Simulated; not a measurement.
# Ba3In2Br2O5, RPBE +U: a self-consistent calculation at fixed positions

Program: an electronic-structure code (development build), plane waves with its own PAW datasets. The cell is strained, with displaced atoms. It was generated, and needn't be a real material.

## Input

Lengths are in Å, energies in eV and positions fractional. Keys for the starting density, mixing and convergence are left out.

```yaml
crystal:
  lattice:
    - [-0.019125, 4.193518, -0.016927]
    - [4.298772, -0.019125, 0.053032]
    - [1.978685, 2.138631, -12.987204]
  atoms:
    - { symbol: Ba, position: [0.512246, 0.49981, 0.993412] }
    - { symbol: Ba, position: [0.335141, 0.358999, 0.318506] }
    - { symbol: Ba, position: [0.686991, 0.650734, 0.68097] }
    - { symbol: In, position: [0.092977, 0.111095, 0.834303] }
    - { symbol: In, position: [0.886067, 0.905044, 0.159791] }
    - { symbol: Br, position: [0.179767, 0.200295, 0.59212] }
    - { symbol: Br, position: [0.814365, 0.807654, 0.404948] }
    - { symbol: O, position: [0.536379, 0.132955, 0.814986] }
    - { symbol: O, position: [0.102755, 0.568219, 0.817826] }
    - { symbol: O, position: [0.435269, 0.937653, 0.176988] }
    - { symbol: O, position: [0.930655, 0.40456, 0.173699] }
    - { symbol: O, position: [0.027006, 0.011512, 0.996463] }
kpoints:
  mp_grid: { grid: [4, 4, 2], shift: [0.5, 0.0, 0.5] }
magnetization:
  spin_polarized: false
scf:
  occupations: { method: fermi_dirac, width: 0.0637 }
  lower_state_search: "off"
hamiltonian:
  pseudopotentials: { kind: paw }
  xc: rpbe
  hubbard:
    projectors: all-electron-ortho-atomic
    sites:
      - { species: Br, l: p, u_eff: 4.21 }
      - { species: O, l: p, u_eff: 4.08 }
total_charge: -2
basis:
  ecutwfc: 420
```

## Result

- Free energy: -37494.1914 eV per cell, -3124.5160 eV per atom (its zero depends on the PAW datasets)
- Energy extrapolated to zero smearing: -37494.1747 eV per cell
- Valence electrons: 102
- k-points at the start of the run: 16
- Spin: not polarised

Electrons near each atom are the smooth valence density's integral over a sphere (radii in Å: Ba 1.40, In 1.40, Br 1.40, O 0.95). The spheres may overlap, only waves up to 11 Å⁻¹ are summed, and the values aren't ionic charges.

| Atom | Electrons |
|---|---|
| Ba 1 | 7.37 |
| Ba 2 | 7.48 |
| Ba 3 | 7.50 |
| In 4 | 12.28 |
| In 5 | 12.02 |
| Br 6 | 6.32 |
| Br 7 | 6.31 |
| O 8 | 5.83 |
| O 9 | 5.78 |
| O 10 | 5.80 |
| O 11 | 5.73 |
| O 12 | 5.75 |

Eigenvalues of the Hubbard occupation matrices (for one spin):

- Br 6 4p: 0.96 0.97 0.97
- Br 7 4p: 0.96 0.97 0.97
- O 8 2p: 0.82 0.92 0.93
- O 9 2p: 0.82 0.92 0.93
- O 10 2p: 0.81 0.92 0.93
- O 11 2p: 0.81 0.92 0.93
- O 12 2p: 0.82 0.92 0.92

Long-wave Fourier components of the smooth valence density, as its integral over the cell times exp(-iG·r), in electrons:

| h k l | d, Å | Re | Im |
|---|---|---|---|
| 0 0 1 | 13.002 | 19.6 | 0.91 |
| 0 0 2 | 6.501 | -17.1 | -0.22 |
| 0 0 3 | 4.334 | -16.5 | -1.55 |
| 0 1 0 | 4.257 | 10.6 | -3.77 |
| 0 1 1 | 4.223 | 15.0 | -3.74 |
| 1 0 1 | 4.145 | 13.8 | -0.16 |
| 1 0 0 | 4.135 | 12.8 | -0.96 |
| 0 1 -1 | 3.889 | 0.41 | 0.20 |
| 0 1 2 | 3.813 | 7.73 | -0.45 |
| 1 0 2 | 3.786 | 9.75 | -0.62 |
| 1 0 -1 | 3.763 | -0.76 | -1.25 |
| 0 1 -2 | 3.354 | -8.78 | 3.63 |
| 1 0 3 | 3.277 | -5.75 | 0.06 |
| 0 1 3 | 3.273 | -7.44 | 2.35 |

This state isn't known to be the ground state.
